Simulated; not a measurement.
# S2IAu2Cs, r2SCAN with spin-orbit coupling: a self-consistent calculation at fixed positions

Program: an electronic-structure code (development build), plane waves with its own PAW datasets. The cell is a crystal's, with a point defect. It was generated, and needn't be a real material.

## Input

Lengths are in Å, energies in eV and positions fractional. Keys for the starting density, mixing and convergence are left out.

```yaml
crystal:
  lattice:
    - [6.411682, -0.071392, 0.098568]
    - [-3.267668, 5.5467, -0.088441]
    - [0.080866, -0.037095, 5.361963]
  atoms:
    - { symbol: S, position: [0.681074, 0.336249, 0.306549] }
    - { symbol: S, position: [0.322251, 0.663297, 0.702681] }
    - { symbol: I, position: [0.500575, 0.019902, 0.999263] }
    - { symbol: Au, position: [0.995285, 0.497208, 0.000236] }
    - { symbol: Au, position: [0.507377, 0.501874, 0.980802] }
    - { symbol: Cs, position: [0.006875, 0.007089, 0.533383] }
kpoints:
  mp_grid: { grid: [4, 3, 4], shift: [0.0, 0.0, 0.5] }
magnetization:
  noncollinear: true
  spin_orbit: true
scf:
  occupations: { method: fermi_dirac }
hamiltonian:
  pseudopotentials: { kind: paw_fr }
  xc: r2scan
basis:
  ecutwfc: 500
```

## Result

- Free energy: -41278.3664 eV per cell, -6879.7277 eV per atom (its zero depends on the PAW datasets)
- Energy extrapolated to zero smearing: -41278.3663 eV per cell
- Valence electrons: 76
- k-points at the start of the run: 24
- Spin: spinor wavefunctions, with every site's spin moment under 0.01 μB

Electrons near each atom are the smooth valence density's integral over a sphere (radii in Å: S 1.32, I 1.40, Au 1.40, Cs 1.40). The spheres may overlap, only waves up to 11 Å⁻¹ are summed, and the values aren't ionic charges.

| Atom | Electrons |
|---|---|
| S 1 | 5.42 |
| S 2 | 5.38 |
| I 3 | 15.21 |
| Au 4 | 17.91 |
| Au 5 | 17.73 |
| Cs 6 | 6.66 |

Long-wave Fourier components of the smooth valence density, as its integral over the cell times exp(-iG·r), in electrons:

| h k l | d, Å | Re | Im |
|---|---|---|---|
| 1 -1 0 | 5.593 | -13.2 | -2.40 |
| 0 1 0 | 5.510 | -17.3 | -2.13 |
| 1 0 0 | 5.487 | -12.1 | 1.05 |
| 0 0 1 | 5.360 | 37.3 | 3.35 |
| 1 -1 1 | 3.936 | -21.1 | 0.68 |
| 1 0 1 | 3.871 | -9.24 | 0.16 |
| 0 1 -1 | 3.868 | -13.3 | -0.47 |
| 0 1 1 | 3.816 | -24.4 | -1.91 |
| 1 -1 -1 | 3.807 | -9.48 | -4.55 |
| 1 0 -1 | 3.798 | -21.1 | 2.02 |
| 1 -2 0 | 3.217 | -1.25 | -2.34 |
| 2 -1 0 | 3.204 | -5.22 | 1.45 |
| 1 1 0 | 3.157 | -1.64 | -0.28 |
| 2 -2 0 | 2.797 | 31.9 | 1.78 |

This state isn't known to be the ground state.
